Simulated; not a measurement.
# I2CH2N, a composed functional: a self-consistent calculation at fixed positions

Program: an electronic-structure code (development build), plane waves with its own PAW datasets. The cell is a crystal's, with a point defect. It was generated, and needn't be a real material.

## Input

Lengths are in Å, energies in eV and positions fractional. Keys for the starting density, mixing and convergence are left out.

```yaml
crystal:
  lattice:
    - [-3.814134, 0.010127, 2.452374]
    - [3.831981, 0.005161, 2.479962]
    - [0.004522, 6.778063, 2.487114]
  atoms:
    - { symbol: I, position: [0.080393, 0.100268, 0.27839] }
    - { symbol: I, position: [0.381841, 0.391465, 0.730792] }
    - { symbol: C, position: [0.997175, 0.987185, 0.996486] }
    - { symbol: H, position: [0.749539, 0.965959, 0.007313] }
    - { symbol: H, position: [0.950124, 0.742429, 0.990563] }
    - { symbol: "N", position: [0.800227, 0.420361, 0.949915] }
kpoints:
  mp_grid: { grid: [5, 5, 3], shift: [0.0, 0.5, 0.5] }
magnetization:
  spin_polarized: false
scf:
  occupations: { method: fermi_dirac, width: 0.0285 }
  lower_state_search: "off"
hamiltonian:
  pseudopotentials: { kind: paw }
  xc: { exchange: { b88: 0.74, slater: 0.26 }, correlation: lyp }
total_charge: 1
basis:
  ecutwfc: 420
```

## Result

- Free energy: -15593.4284 eV per cell, -2598.9047 eV per atom (its zero depends on the PAW datasets)
- Energy extrapolated to zero smearing: -15593.4188 eV per cell
- Valence electrons: 44
- k-points at the start of the run: 38
- Spin: not polarised

Electrons near each atom are the smooth valence density's integral over a sphere (radii in Å: I 1.40, C 1.06, H 0.66, N 1.02). The spheres may overlap, only waves up to 11 Å⁻¹ are summed, and the values aren't ionic charges.

| Atom | Electrons |
|---|---|
| I 1 | 14.85 |
| I 2 | 14.78 |
| C 3 | 4.03 |
| H 4 | 0.87 |
| H 5 | 0.92 |
| N 6 | 4.19 |

Long-wave Fourier components of the smooth valence density, as its integral over the cell times exp(-iG·r), in electrons:

| h k l | d, Å | Re | Im |
|---|---|---|---|
| 0 0 1 | 6.770 | 5.22 | 1.51 |
| 0 1 1 | 3.980 | 0.68 | -18.6 |
| 0 1 0 | 3.970 | 0.57 | -15.5 |
| 1 0 1 | 3.958 | 5.12 | -12.3 |
| 1 0 0 | 3.945 | 6.42 | -9.40 |
| 1 -1 0 | 3.823 | 23.9 | -0.61 |
| 0 0 2 | 3.385 | -14.4 | 3.48 |
| 1 -1 1 | 3.331 | -1.25 | -3.29 |
| 1 -1 -1 | 3.327 | -4.20 | -2.05 |
| 0 1 2 | 3.065 | 1.91 | 14.7 |
| 1 0 2 | 3.056 | 0.88 | 20.4 |
| 0 1 -1 | 3.051 | -1.21 | 18.0 |
| 1 0 -1 | 3.038 | 2.12 | 21.2 |
| 1 -1 2 | 2.536 | -14.8 | -3.29 |

This state isn't known to be the ground state.
